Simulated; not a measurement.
# CoEr, PBE: a self-consistent calculation at fixed positions

Program: an electronic-structure code (development build), plane waves with its own PAW datasets. The cell is a known structure type with other elements put in, then strained and with its atoms displaced. It was generated, and needn't be a real material.

## Input

Lengths are in Å, energies in eV and positions fractional. Keys for the starting density, mixing and convergence are left out.

```yaml
crystal:
  lattice:
    - [0.002536, 2.466894, 2.457126]
    - [2.47311, -0.005047, 2.464709]
    - [2.488547, 2.489915, -0.020485]
  atoms:
    - { symbol: Co, position: [0.041901, 0.998482, 0.970515] }
    - { symbol: Er, position: [0.496067, 0.500209, 0.490665] }
kpoints:
  mp_grid: { grid: [6, 6, 6], shift: [0.0, 0.0, 0.5] }
magnetization:
  spin_polarized: false
scf:
  occupations: { method: fermi_dirac }
  lower_state_search: "off"
hamiltonian:
  pseudopotentials: { kind: paw }
  xc: pbe
basis:
  ecutwfc: 420
```

## Result

- Free energy: -17210.7966 eV per cell, -8605.3983 eV per atom (its zero depends on the PAW datasets)
- Energy extrapolated to zero smearing: -17210.5652 eV per cell
- Valence electrons: 39
- k-points at the start of the run: 108
- Spin: not polarised

Electrons near each atom are the smooth valence density's integral over a sphere (radii in Å: Co 1.39, Er 1.40). The spheres may overlap, only waves up to 11 Å⁻¹ are summed, and the values aren't ionic charges.

| Atom | Electrons |
|---|---|
| Co 1 | 17.14 |
| Er 2 | 20.66 |

Long-wave Fourier components of the smooth valence density, as its integral over the cell times exp(-iG·r), in electrons:

| h k l | d, Å | Re | Im |
|---|---|---|---|
| 0 0 1 | 2.883 | -1.95 | 1.46 |
| 0 1 0 | 2.859 | -1.74 | 0.14 |
| 1 1 1 | 2.852 | -1.71 | -2.00 |
| 1 0 0 | 2.848 | -2.15 | -3.56 |
| 1 0 1 | 2.481 | 23.8 | 0.17 |
| 0 1 1 | 2.479 | 23.7 | 2.91 |
| 1 1 0 | 2.471 | 23.5 | -2.54 |
| 0 1 -1 | 1.761 | 17.0 | -2.01 |
| 1 1 2 | 1.760 | 17.0 | 2.20 |
| 1 0 -1 | 1.755 | 16.2 | -3.98 |
| 1 -1 0 | 1.747 | 16.7 | -2.06 |
| 1 2 1 | 1.746 | 16.9 | 0.19 |
| 2 1 1 | 1.741 | 16.4 | -1.84 |
| 1 0 2 | 1.504 | 0.50 | -0.16 |

This state isn't known to be the ground state.
